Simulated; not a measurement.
# Ag2Cr2Se6NaYb, a composed functional: a self-consistent calculation at fixed positions

Program: an electronic-structure code (development build), plane waves with its own PAW datasets. The cell is a stack of two films. It was generated, and needn't be a real material.

## Input

Lengths are in Å, energies in eV and positions fractional. Keys for the starting density, mixing and convergence are left out.

```yaml
crystal:
  lattice:
    - [3.918746, -0.058689, 0.115925]
    - [1.908545, 3.434341, 0.029917]
    - [0.646523, -0.180605, 21.841015]
  atoms:
    - { symbol: Ag, position: [0.483792, 0.465848, 0.167077] }
    - { symbol: Ag, position: [0.100785, 0.200309, 0.463655] }
    - { symbol: Cr, position: [0.498414, 0.483775, 0.022063] }
    - { symbol: Cr, position: [0.194366, 0.146207, 0.32276] }
    - { symbol: Se, position: [0.485895, 0.495532, 0.271089] }
    - { symbol: Se, position: [0.111645, 0.160533, 0.56914] }
    - { symbol: Se, position: [0.201819, 0.125888, 0.087363] }
    - { symbol: Se, position: [0.827852, 0.813533, 0.377599] }
    - { symbol: Na, position: [0.59775, 0.634374, 0.66511] }
    - { symbol: Yb, position: [0.985197, 0.999583, 0.843949] }
    - { symbol: Se, position: [0.659589, 0.556927, 0.923465] }
    - { symbol: Se, position: [0.306561, 0.300783, 0.753756] }
kpoints:
  mp_grid: { grid: [5, 5, 1], shift: [0.5, 0.5, 0.0] }
magnetization:
  spin_polarized: false
scf:
  occupations: { method: fermi_dirac }
  lower_state_search: standard
hamiltonian:
  pseudopotentials: { kind: paw }
  xc: { exchange: r2scan, correlation: pbesol }
basis:
  ecutwfc: 500
```

## Result

- Free energy: -70213.1566 eV per cell, -5851.0964 eV per atom (its zero depends on the PAW datasets)
- Energy extrapolated to zero smearing: -70212.8666 eV per cell
- Valence electrons: 195
- k-points at the start of the run: 13
- Spin: not polarised

Electrons near each atom are the smooth valence density's integral over a sphere (radii in Å: Ag 1.40, Cr 1.40, Se 1.40, Na 1.40, Yb 1.40). The spheres may overlap, only waves up to 11 Å⁻¹ are summed, and the values aren't ionic charges.

| Atom | Electrons |
|---|---|
| Ag 1 | 18.09 |
| Ag 2 | 18.03 |
| Cr 3 | 13.05 |
| Cr 4 | 13.26 |
| Se 5 | 15.34 |
| Se 6 | 14.94 |
| Se 7 | 15.06 |
| Se 8 | 15.10 |
| Na 9 | 8.23 |
| Yb 10 | 22.00 |
| Se 11 | 15.31 |
| Se 12 | 15.07 |

Long-wave Fourier components of the smooth valence density, as its integral over the cell times exp(-iG·r), in electrons:

| h k l | d, Å | Re | Im |
|---|---|---|---|
| 0 0 1 | 21.811 | 7.39 | -12.7 |
| 0 0 2 | 10.905 | -5.06 | 20.3 |
| 0 0 3 | 7.270 | -8.61 | -6.86 |
| 0 0 4 | 5.453 | -12.9 | -18.1 |
| 0 0 5 | 4.362 | -9.11 | -0.29 |
| 0 0 6 | 3.635 | 1.08 | 0.47 |
| 0 1 0 | 3.462 | -7.66 | -35.0 |
| 1 0 0 | 3.449 | -1.64 | -24.2 |
| 1 0 1 | 3.439 | -36.2 | 28.7 |
| 0 1 -1 | 3.427 | -20.6 | -6.51 |
| 0 1 1 | 3.412 | -22.4 | 23.7 |
| 1 0 -1 | 3.376 | -23.2 | -11.2 |
| 1 1 0 | 3.365 | 21.7 | -36.9 |
| 1 1 1 | 3.347 | 37.6 | 5.01 |

This state isn't known to be the ground state.
